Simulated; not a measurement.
# HBr, r2SCAN: a self-consistent calculation at fixed positions

Program: an electronic-structure code (development build), plane waves with its own PAW datasets. The cell matches entry 1010385 of the Crystallography Open Database, at 1.038 times its volume per atom.

## Input

Lengths are in Å, energies in eV and positions fractional. Keys for the starting density, mixing and convergence are left out.

```yaml
crystal:
  lattice:
    - [0.0, 2.915675, 2.915675]
    - [2.915675, 0.0, 2.915675]
    - [2.915675, 2.915675, 0.0]
  atoms:
    - { symbol: H, position: [0.0, 0.0, 0.0] }
    - { symbol: Br, position: [0.5, 0.5, 0.5] }
kpoints:
  mp_grid: { grid: [5, 5, 5], shift: [0.0, 0.0, 0.0] }
magnetization:
  spin_polarized: false
scf:
  occupations: { method: fermi_dirac, width: 0.0161 }
  lower_state_search: "off"
hamiltonian:
  pseudopotentials: { kind: paw }
  xc: r2scan
basis:
  ecutwfc: 500
```

## Result

- Free energy: -2806.0892 eV per cell, -1403.0446 eV per atom (its zero depends on the PAW datasets)
- Energy extrapolated to zero smearing: -2806.0883 eV per cell
- Valence electrons: 8
- k-points at the start of the run: 10
- Spin: not polarised

Electrons near each atom are the smooth valence density's integral over a sphere (radii in Å: H 0.66, Br 1.40). The spheres may overlap, only waves up to 11 Å⁻¹ are summed, and the values aren't ionic charges.

| Atom | Electrons |
|---|---|
| H 1 | 0.31 |
| Br 2 | 5.80 |

Long-wave Fourier components of the smooth valence density, as its integral over the cell times exp(-iG·r), in electrons:

| h k l | d, Å | Re | Im |
|---|---|---|---|
| 0 1 0 | 3.367 | -2.89 | 0.00 |
| 1 0 0 | 3.367 | -2.89 | 0.00 |
| 1 1 1 | 3.367 | -2.89 | 0.00 |
| 0 0 1 | 3.367 | -2.89 | 0.00 |
| 0 1 1 | 2.916 | 3.04 | 0.00 |
| 1 0 1 | 2.916 | 3.04 | 0.00 |
| 1 1 0 | 2.916 | 3.04 | 0.00 |
| 1 2 1 | 2.062 | 1.11 | 0.00 |
| 2 1 1 | 2.062 | 1.11 | 0.00 |
| 0 1 -1 | 2.062 | 1.11 | 0.00 |
| 1 0 -1 | 2.062 | 1.11 | 0.00 |
| 1 1 2 | 2.062 | 1.11 | 0.00 |
| 1 -1 0 | 2.062 | 1.11 | 0.00 |
| 0 1 2 | 1.758 | -0.12 | 0.00 |

This state isn't known to be the ground state.
